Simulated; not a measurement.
# Mo4O12, PBE: a self-consistent calculation at fixed positions

Program: an electronic-structure code (development build), plane waves with its own PAW datasets. The cell is strained, with displaced atoms. It was generated, and needn't be a real material.

## Input

Lengths are in Å, energies in eV and positions fractional. Keys for the starting density, mixing and convergence are left out.

```yaml
crystal:
  lattice:
    - [3.887161, -0.019146, 0.07349]
    - [-0.068084, 14.048681, 0.015538]
    - [0.068616, 0.00408, 3.749027]
  atoms:
    - { symbol: Mo, position: [0.083064, 0.096217, 0.250716] }
    - { symbol: Mo, position: [0.909264, 0.89954, 0.755399] }
    - { symbol: Mo, position: [0.593537, 0.3976, 0.739843] }
    - { symbol: Mo, position: [0.416168, 0.595172, 0.266599] }
    - { symbol: O, position: [0.072372, 0.24747, 0.256273] }
    - { symbol: O, position: [0.910468, 0.748486, 0.76129] }
    - { symbol: O, position: [0.577353, 0.250165, 0.755887] }
    - { symbol: O, position: [0.416857, 0.750057, 0.24396] }
    - { symbol: O, position: [0.585556, 0.103175, 0.262794] }
    - { symbol: O, position: [0.431111, 0.902822, 0.74041] }
    - { symbol: O, position: [0.092034, 0.402362, 0.745919] }
    - { symbol: O, position: [0.909686, 0.594586, 0.243297] }
    - { symbol: O, position: [0.071346, 0.071107, 0.746255] }
    - { symbol: O, position: [0.905191, 0.931101, 0.245304] }
    - { symbol: O, position: [0.58227, 0.431548, 0.252467] }
    - { symbol: O, position: [0.417135, 0.570083, 0.7638] }
kpoints:
  mp_grid: { grid: [5, 2, 5], shift: [0.0, 0.5, 0.0] }
magnetization:
  spin_polarized: false
scf:
  occupations: { method: fermi_dirac }
  lower_state_search: "off"
hamiltonian:
  pseudopotentials: { kind: paw }
  xc: pbe
basis:
  ecutwfc: 420
```

## Result

- Free energy: -26622.8365 eV per cell, -1663.9273 eV per atom (its zero depends on the PAW datasets)
- Energy extrapolated to zero smearing: -26622.7467 eV per cell
- Valence electrons: 128
- k-points at the start of the run: 25
- Spin: not polarised

Electrons near each atom are the smooth valence density's integral over a sphere (radii in Å: Mo 1.40, O 0.95). The spheres may overlap, only waves up to 11 Å⁻¹ are summed, and the values aren't ionic charges.

| Atom | Electrons |
|---|---|
| Mo 1 | 13.10 |
| Mo 2 | 13.08 |
| Mo 3 | 13.04 |
| Mo 4 | 13.07 |
| O 5 | 5.30 |
| O 6 | 5.29 |
| O 7 | 5.31 |
| O 8 | 5.28 |
| O 9 | 5.67 |
| O 10 | 5.68 |
| O 11 | 5.68 |
| O 12 | 5.67 |
| O 13 | 5.77 |
| O 14 | 5.76 |
| O 15 | 5.75 |
| O 16 | 5.76 |

Long-wave Fourier components of the smooth valence density, as the integral over the cell of the density times exp(-iG·r), in electrons:

| h k l | d, Å | Re | Im |
|---|---|---|---|
| 0 1 0 | 14.048 | -0.12 | -0.50 |
| 0 2 0 | 7.024 | 14.9 | 0.04 |
| 0 3 0 | 4.683 | -0.86 | 0.41 |
| 1 0 0 | 3.885 | -0.40 | 2.24 |
| 1 -1 0 | 3.754 | 26.8 | 1.22 |
| 0 0 1 | 3.747 | -0.96 | 0.00 |
| 1 1 0 | 3.735 | 26.1 | 0.50 |
| 0 1 1 | 3.623 | 0.38 | 1.26 |
| 0 1 -1 | 3.618 | 0.64 | 1.04 |
| 0 4 0 | 3.512 | -26.3 | -1.10 |
| 1 -2 0 | 3.414 | 15.1 | 0.55 |
| 1 2 0 | 3.386 | -14.4 | -0.73 |
| 0 2 1 | 3.309 | -35.0 | -0.89 |
| 0 2 -1 | 3.303 | 33.4 | 1.34 |

This state isn't known to be the ground state.
